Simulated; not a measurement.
# Be2C, PBE: a self-consistent calculation at fixed positions

Program: an electronic-structure code (development build), plane waves with its own PAW datasets. The cell is strained, with displaced atoms. It was generated, and needn't be a real material.

## Input

Lengths are in Å, energies in eV and positions fractional. Keys for the starting density, mixing and convergence are left out.

```yaml
crystal:
  lattice:
    - [-0.019297, 2.089005, 2.213772]
    - [2.281105, 0.031498, 2.162978]
    - [2.350633, 2.107739, -0.038031]
  atoms:
    - { symbol: Be, position: [0.263366, 0.307605, 0.234619] }
    - { symbol: Be, position: [0.757098, 0.753007, 0.72023] }
    - { symbol: C, position: [0.991205, 0.011289, 0.956753] }
kpoints:
  mp_grid: { grid: [7, 7, 7], shift: [0.5, 0.0, 0.5] }
magnetization:
  spin_polarized: false
scf:
  occupations: { method: fermi_dirac }
  lower_state_search: "off"
hamiltonian:
  pseudopotentials: { kind: paw }
  xc: pbe
basis:
  ecutwfc: 420
```

## Result

- Free energy: -436.7312 eV per cell, -145.5771 eV per atom (its zero depends on the PAW datasets)
- Energy extrapolated to zero smearing: -436.7306 eV per cell
- Valence electrons: 8
- k-points at the start of the run: 172
- Spin: not polarised

Electrons near each atom are the smooth valence density's integral over a sphere (radii in Å: Be 1.31, C 1.06). The spheres may overlap, only waves up to 11 Å⁻¹ are summed, and the values aren't ionic charges.

| Atom | Electrons |
|---|---|
| Be 1 | 3.01 |
| Be 2 | 2.97 |
| C 3 | 4.10 |

Long-wave Fourier components of the smooth valence density, as its integral over the cell times exp(-iG·r), in electrons:

| h k l | d, Å | Re | Im |
|---|---|---|---|
| 0 0 1 | 2.583 | 1.99 | 0.57 |
| 1 0 0 | 2.555 | 2.04 | 0.12 |
| 1 1 1 | 2.531 | 2.14 | 0.51 |
| 0 1 0 | 2.482 | 1.80 | -0.09 |
| 0 1 1 | 2.324 | 1.23 | 0.41 |
| 1 1 0 | 2.206 | 1.21 | 0.10 |
| 1 0 1 | 2.082 | 1.02 | 0.44 |
| 1 0 -1 | 1.632 | 0.54 | -0.12 |
| 1 2 1 | 1.569 | 0.40 | 0.11 |
| 1 1 2 | 1.569 | 0.38 | 0.26 |
| 1 -1 0 | 1.533 | 0.31 | 0.04 |
| 2 1 1 | 1.519 | 0.34 | 0.15 |
| 0 1 -1 | 1.509 | 0.25 | -0.09 |
| 0 1 2 | 1.403 | 0.20 | 0.15 |

This state isn't known to be the ground state.
